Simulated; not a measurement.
# P4Cu2Y2, PBE: a self-consistent calculation at fixed positions

Program: an electronic-structure code (development build), plane waves with its own PAW datasets. The cell is disordered. It was generated, and needn't be a real material.

## Input

Lengths are in Å, energies in eV and positions fractional. Keys for the starting density, mixing and convergence are left out.

```yaml
crystal:
  lattice:
    - [4.682289, 1.005999, 0.788213]
    - [-1.301386, 5.991048, 0.076928]
    - [0.027309, -0.047636, 5.306647]
  atoms:
    - { symbol: P, position: [0.278159, 0.346279, 0.015798] }
    - { symbol: P, position: [0.72914, 0.961945, 0.703101] }
    - { symbol: Cu, position: [0.145481, 0.635739, 0.329759] }
    - { symbol: Cu, position: [0.078337, 0.671563, 0.834798] }
    - { symbol: "Y", position: [0.261828, 0.109412, 0.574227] }
    - { symbol: "Y", position: [0.844669, 0.039278, 0.171358] }
    - { symbol: P, position: [0.815059, 0.402415, 0.621854] }
    - { symbol: P, position: [0.653671, 0.599981, 0.159949] }
kpoints:
  mp_grid: { grid: [4, 3, 4], shift: [0.5, 0.5, 0.0] }
magnetization:
  spin_polarized: false
scf:
  occupations: { method: fermi_dirac }
  lower_state_search: "off"
hamiltonian:
  pseudopotentials: { kind: paw }
  xc: pbe
basis:
  ecutwfc: 420
```

## Result

- Free energy: -23971.2753 eV per cell, -2996.4094 eV per atom (its zero depends on the PAW datasets)
- Energy extrapolated to zero smearing: -23971.1881 eV per cell
- Valence electrons: 80
- k-points at the start of the run: 24
- Spin: not polarised

Electrons near each atom are the smooth valence density's integral over a sphere (radii in Å: P 1.39, Cu 1.40, Y 1.40). The spheres may overlap, only waves up to 11 Å⁻¹ are summed, and the values aren't ionic charges.

| Atom | Electrons |
|---|---|
| P 1 | 4.45 |
| P 2 | 4.56 |
| Cu 3 | 18.54 |
| Cu 4 | 18.55 |
| Y 5 | 9.03 |
| Y 6 | 8.97 |
| P 7 | 4.29 |
| P 8 | 4.26 |

Long-wave Fourier components of the smooth valence density, as its integral over the cell times exp(-iG·r), in electrons:

| h k l | d, Å | Re | Im |
|---|---|---|---|
| 0 1 0 | 6.131 | -9.28 | 18.8 |
| 0 0 1 | 5.234 | -1.15 | -1.15 |
| 1 0 0 | 4.787 | 27.5 | -16.9 |
| 0 1 1 | 3.986 | -1.67 | 6.46 |
| 0 1 -1 | 3.975 | -2.86 | 1.60 |
| 1 0 1 | 3.865 | 3.36 | 8.52 |
| 1 -1 0 | 3.774 | -20.1 | -5.38 |
| 1 1 0 | 3.772 | 1.10 | 30.2 |
| 1 0 -1 | 3.273 | 2.38 | 4.69 |
| 1 1 1 | 3.272 | 5.60 | -1.00 |
| 1 -1 1 | 3.267 | 16.0 | 1.98 |
| 0 2 0 | 3.066 | -2.19 | -32.0 |
| 1 -1 -1 | 2.890 | -10.0 | 1.98 |
| 1 1 -1 | 2.885 | -0.73 | 13.7 |

This state isn't known to be the ground state.
